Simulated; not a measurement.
# B8Os11ErLu4, PBE: a self-consistent calculation at fixed positions

Program: an electronic-structure code (development build), plane waves with its own PAW datasets. The cell is a crystal's, with a point defect. It was generated, and needn't be a real material.

## Input

Lengths are in Å, energies in eV and positions fractional. Keys for the starting density, mixing and convergence are left out.

```yaml
crystal:
  lattice:
    - [8.697297, 4.915423, 3.194251]
    - [-2.866799, 4.85682, 3.198348]
    - [-0.002301, 0.008335, 6.381797]
  atoms:
    - { symbol: B, position: [0.181462, 0.554659, 0.068345] }
    - { symbol: B, position: [0.177606, 0.475569, 0.697328] }
    - { symbol: B, position: [0.671432, 0.034838, 0.129794] }
    - { symbol: B, position: [0.688436, 0.016066, 0.656412] }
    - { symbol: B, position: [0.343252, 0.008461, 0.305481] }
    - { symbol: B, position: [0.331656, 0.007972, 0.841322] }
    - { symbol: B, position: [0.820021, 0.525261, 0.298751] }
    - { symbol: B, position: [0.865398, 0.4975, 0.86642] }
    - { symbol: Os, position: [0.246737, 0.792279, 0.185427] }
    - { symbol: Os, position: [0.247451, 0.802602, 0.711685] }
    - { symbol: Os, position: [0.757511, 0.250463, 0.241846] }
    - { symbol: Os, position: [0.75143, 0.26172, 0.745775] }
    - { symbol: Os, position: [0.234916, 0.188169, 0.054996] }
    - { symbol: Er, position: [0.242744, 0.26297, 0.464311] }
    - { symbol: Os, position: [0.753248, 0.762912, 0.943872] }
    - { symbol: Os, position: [0.760416, 0.718447, 0.506608] }
    - { symbol: Os, position: [0.9839, 0.519006, 0.996831] }
    - { symbol: Os, position: [0.986194, 0.547758, 0.487409] }
    - { symbol: Os, position: [0.508849, 0.016065, 0.957428] }
    - { symbol: Os, position: [0.490281, 0.01488, 0.510198] }
    - { symbol: Lu, position: [0.027112, 0.013851, 0.971391] }
    - { symbol: Lu, position: [0.033097, 0.020255, 0.429607] }
    - { symbol: Lu, position: [0.5186, 0.497203, 0.014285] }
    - { symbol: Lu, position: [0.488978, 0.479517, 0.507121] }
kpoints:
  mp_grid: { grid: [2, 3, 4], shift: [0.5, 0.0, 0.5] }
magnetization:
  spin_polarized: false
scf:
  occupations: { method: gaussian, width: 0.0337 }
  lower_state_search: "off"
hamiltonian:
  pseudopotentials: { kind: paw }
  xc: pbe
basis:
  ecutwfc: 420
```

## Result

- Free energy: -197487.6538 eV per cell, -8228.6522 eV per atom (its zero depends on the PAW datasets)
- Energy extrapolated to zero smearing: -197487.6441 eV per cell
- Valence electrons: 322
- k-points at the start of the run: 12
- Spin: not polarised

Electrons near each atom are the smooth valence density's integral over a sphere (radii in Å: B 1.15, Os 1.40, Er 1.40, Lu 1.40). The spheres may overlap, only waves up to 11 Å⁻¹ are summed, and the values aren't ionic charges.

| Atom | Electrons |
|---|---|
| B 1 | 3.03 |
| B 2 | 2.64 |
| B 3 | 2.85 |
| B 4 | 3.22 |
| B 5 | 3.18 |
| B 6 | 3.49 |
| B 7 | 3.06 |
| B 8 | 3.87 |
| Os 9 | 15.38 |
| Os 10 | 15.19 |
| Os 11 | 15.01 |
| Os 12 | 14.99 |
| Os 13 | 15.55 |
| Er 14 | 20.61 |
| Os 15 | 15.10 |
| Os 16 | 14.89 |
| Os 17 | 15.34 |
| Os 18 | 14.84 |
| Os 19 | 14.93 |
| Os 20 | 14.81 |
| Lu 21 | 22.94 |
| Lu 22 | 23.10 |
| Lu 23 | 22.84 |
| Lu 24 | 22.79 |

Long-wave Fourier components of the smooth valence density, as its integral over the cell times exp(-iG·r), in electrons:

| h k l | d, Å | Re | Im |
|---|---|---|---|
| 1 0 0 | 9.987 | 4.53 | -11.1 |
| 0 1 0 | 5.635 | 9.60 | -11.3 |
| 0 1 1 | 5.368 | -3.66 | 8.10 |
| 1 0 1 | 5.359 | -9.68 | -0.53 |
| 1 1 1 | 5.343 | 7.14 | -16.3 |
| 0 0 1 | 5.331 | -0.11 | -4.94 |
| 2 0 0 | 4.994 | 14.7 | -13.2 |
| 1 -1 0 | 4.949 | 31.5 | -30.5 |
| 1 1 0 | 4.867 | 18.7 | -18.3 |
| 1 -1 -1 | 4.286 | -8.29 | 12.5 |
| 2 0 1 | 4.283 | 2.95 | -10.7 |
| 2 1 1 | 4.249 | 3.51 | -2.37 |
| 1 0 -1 | 4.240 | 14.5 | 17.2 |
| 2 -1 0 | 3.774 | -3.17 | -18.8 |

This state isn't known to be the ground state.
